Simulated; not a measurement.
# SmBPd3, r2SCAN: a self-consistent calculation at fixed positions

Program: an electronic-structure code (development build), plane waves with its own PAW datasets. The cell matches entry 1511297 of the Crystallography Open Database, at 1.044 times its volume per atom.

## Input

Lengths are in Å, energies in eV and positions fractional. Keys for the starting density, mixing and convergence are left out.

```yaml
crystal:
  lattice:
    - [4.21645584, 0.0, 0.0]
    - [0.0, 4.21645584, 0.0]
    - [0.0, 0.0, 4.21645584]
  atoms:
    - { symbol: Sm, position: [0.0, 0.0, 0.0] }
    - { symbol: B, position: [0.5, 0.5, 0.5] }
    - { symbol: Pd, position: [0.0, 0.5, 0.5] }
    - { symbol: Pd, position: [0.5, 0.0, 0.5] }
    - { symbol: Pd, position: [0.5, 0.5, 0.0] }
kpoints:
  mp_grid: { grid: [4, 4, 4], shift: [0.0, 0.0, 0.0] }
magnetization:
  spin_polarized: false
scf:
  occupations: { method: fermi_dirac }
  lower_state_search: standard
hamiltonian:
  pseudopotentials: { kind: paw }
  xc: r2scan
basis:
  ecutwfc: 500
```

## Result

- Free energy: -29369.5694 eV per cell, -5873.9139 eV per atom (its zero depends on the PAW datasets)
- Energy extrapolated to zero smearing: -29369.4493 eV per cell
- Valence electrons: 73
- k-points at the start of the run: 36 (the crystal's symmetry wasn't imposed)
- Spin: not polarised

Electrons near each atom are the smooth valence density's integral over a sphere (radii in Å: Sm 1.40, B 1.15, Pd 1.40). The spheres may overlap, only waves up to 11 Å⁻¹ are summed, and the values aren't ionic charges.

| Atom | Electrons |
|---|---|
| Sm 1 | 13.81 |
| B 2 | 3.26 |
| Pd 3 | 17.62 |
| Pd 4 | 17.62 |
| Pd 5 | 17.62 |

Long-wave Fourier components of the smooth valence density, as its integral over the cell times exp(-iG·r), in electrons:

| h k l | d, Å | Re | Im |
|---|---|---|---|
| 0 0 1 | 4.216 | -5.00 | 0.00 |
| 0 1 0 | 4.216 | -5.00 | 0.00 |
| 1 0 0 | 4.216 | -5.00 | 0.00 |
| 0 1 1 | 2.982 | -1.68 | 0.00 |
| 0 1 -1 | 2.982 | -1.68 | 0.00 |
| 1 0 1 | 2.982 | -1.68 | 0.00 |
| 1 0 -1 | 2.982 | -1.68 | 0.00 |
| 1 1 0 | 2.982 | -1.68 | 0.00 |
| 1 -1 0 | 2.982 | -1.68 | 0.00 |
| 1 1 1 | 2.434 | 34.6 | 0.00 |
| 1 1 -1 | 2.434 | 34.6 | 0.00 |
| 1 -1 1 | 2.434 | 34.6 | 0.00 |
| 1 -1 -1 | 2.434 | 34.6 | 0.00 |
| 0 0 2 | 2.108 | 30.1 | 0.00 |

This state isn't known to be the ground state.
